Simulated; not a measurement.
# O4TbBi2I, a composed functional: a self-consistent calculation at fixed positions

Program: an electronic-structure code (development build), plane waves with its own PAW datasets. The cell is strained, with displaced atoms. It was generated, and needn't be a real material.

## Input

Lengths are in Å, energies in eV and positions fractional. Keys for the starting density, mixing and convergence are left out.

```yaml
crystal:
  lattice:
    - [3.897492, -7.6e-05, 0.017948]
    - [-7.6e-05, 3.872269, 0.023141]
    - [0.043903, 0.056608, 9.502214]
  atoms:
    - { symbol: O, position: [0.466784, 0.027075, 0.857413] }
    - { symbol: O, position: [0.97798, 0.506799, 0.858275] }
    - { symbol: O, position: [0.535938, 0.03331, 0.15737] }
    - { symbol: O, position: [0.99841, 0.493386, 0.16981] }
    - { symbol: Tb, position: [0.004443, 0.975095, 0.026589] }
    - { symbol: Bi, position: [0.53384, 0.477462, 0.740874] }
    - { symbol: Bi, position: [0.47584, 0.470819, 0.261719] }
    - { symbol: I, position: [0.953092, 0.034696, 0.499695] }
kpoints:
  mp_grid: { grid: [5, 5, 2], shift: [0.0, 0.0, 0.0] }
magnetization:
  spin_polarized: false
scf:
  occupations: { method: fermi_dirac }
  lower_state_search: "off"
hamiltonian:
  pseudopotentials: { kind: paw }
  xc: { exchange: pbe, correlation: lyp }
basis:
  ecutwfc: 420
```

## Result

- Free energy: -44476.2657 eV per cell, -5559.5332 eV per atom (its zero depends on the PAW datasets)
- Energy extrapolated to zero smearing: -44476.0089 eV per cell
- Valence electrons: 90
- k-points at the start of the run: 26
- Spin: not polarised

Electrons near each atom are the smooth valence density's integral over a sphere (radii in Å: O 0.95, Tb 1.40, Bi 1.40, I 1.40). The spheres may overlap, only waves up to 11 Å⁻¹ are summed, and the values aren't ionic charges.

| Atom | Electrons |
|---|---|
| O 1 | 5.69 |
| O 2 | 5.69 |
| O 3 | 5.81 |
| O 4 | 5.79 |
| Tb 5 | 16.88 |
| Bi 6 | 12.86 |
| Bi 7 | 13.03 |
| I 8 | 15.18 |

Long-wave Fourier components of the smooth valence density, as its integral over the cell times exp(-iG·r), in electrons:

| h k l | d, Å | Re | Im |
|---|---|---|---|
| 0 0 1 | 9.501 | 13.1 | -3.81 |
| 0 0 2 | 4.751 | -1.58 | -3.39 |
| 1 0 0 | 3.897 | 6.44 | 4.61 |
| 0 1 0 | 3.872 | 6.06 | -5.55 |
| 1 0 1 | 3.618 | 0.81 | -5.75 |
| 0 1 1 | 3.601 | 2.36 | 1.66 |
| 1 0 -1 | 3.594 | 4.99 | -0.93 |
| 0 1 -1 | 3.571 | 3.54 | 5.60 |
| 0 0 3 | 3.167 | -14.4 | -2.29 |
| 1 0 2 | 3.027 | 37.2 | -1.91 |
| 0 1 2 | 3.019 | 37.2 | -1.77 |
| 1 0 -2 | 3.000 | 33.9 | 5.60 |
| 0 1 -2 | 2.984 | 36.4 | 6.77 |
| 1 -1 0 | 2.747 | 15.8 | -2.20 |

A later search on this cell and these settings reached a state 2.0 meV per atom lower, so the state above isn't the ground state.
